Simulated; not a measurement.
# Ge2ZnOs2, r2SCAN with spin-orbit coupling: a self-consistent calculation at fixed positions

Program: an electronic-structure code (development build), plane waves with its own PAW datasets. The cell is a known structure type with other elements put in, at an estimated volume. It was generated, and needn't be a real material.

## Input

Lengths are in Å, energies in eV and positions fractional. Keys for the starting density, mixing and convergence are left out.

```yaml
crystal:
  lattice:
    - [0.0, 3.979883, 0.0]
    - [3.979883, 0.0, 0.0]
    - [1.989942, 1.989942, -4.643197]
  atoms:
    - { symbol: Ge, position: [0.375, 0.375, 0.25] }
    - { symbol: Ge, position: [0.625, 0.625, 0.75] }
    - { symbol: Zn, position: [0.0, 0.0, 0.0] }
    - { symbol: Os, position: [0.75, 0.25, 0.5], spin: 2, spin_axis: [0.36651, 0.36651, -0.85519] }
    - { symbol: Os, position: [0.25, 0.75, 0.5], spin: 2, spin_axis: [0.36651, 0.36651, -0.85519] }
kpoints:
  mp_grid: { grid: [5, 5, 4], shift: [0.0, 0.0, 0.0] }
magnetization:
  noncollinear: true
  spin_orbit: true
scf:
  occupations: { method: fermi_dirac }
hamiltonian:
  pseudopotentials: { kind: paw_fr }
  xc: r2scan
basis:
  ecutwfc: 500
```

## Result

- Free energy: -34666.6696 eV per cell, -6933.3339 eV per atom (its zero depends on the PAW datasets)
- Energy extrapolated to zero smearing: -34666.6433 eV per cell
- Valence electrons: 72
- k-points at the start of the run: 33
- Spin: spinor wavefunctions, with every site's spin moment under 0.01 μB

Electrons near each atom are the smooth valence density's integral over a sphere (radii in Å: Ge 1.40, Zn 1.40, Os 1.40). The spheres may overlap, only waves up to 11 Å⁻¹ are summed, and the values aren't ionic charges.

| Atom | Electrons |
|---|---|
| Ge 1 | 14.25 |
| Ge 2 | 14.25 |
| Zn 3 | 11.00 |
| Os 4 | 15.45 |
| Os 5 | 15.45 |

Long-wave Fourier components of the smooth valence density, as its integral over the cell times exp(-iG·r), in electrons:

| h k l | d, Å | Re | Im |
|---|---|---|---|
| 0 0 1 | 4.643 | -15.0 | 0.00 |
| 0 1 1 | 3.658 | -5.95 | 0.00 |
| 1 0 1 | 3.658 | -5.95 | 0.00 |
| 0 1 0 | 3.658 | -5.95 | 0.00 |
| 1 0 0 | 3.658 | -5.95 | 0.00 |
| 1 -1 0 | 2.814 | 9.70 | 0.00 |
| 1 1 1 | 2.814 | 9.70 | 0.00 |
| 0 1 2 | 2.443 | 19.5 | 0.00 |
| 1 0 2 | 2.443 | 19.5 | 0.00 |
| 0 1 -1 | 2.443 | 19.5 | 0.00 |
| 1 0 -1 | 2.443 | 19.5 | 0.00 |
| 1 1 2 | 2.407 | 21.3 | 0.00 |
| 1 -1 1 | 2.407 | 21.3 | 0.00 |
| 1 -1 -1 | 2.407 | 21.3 | 0.00 |

This state isn't known to be the ground state.
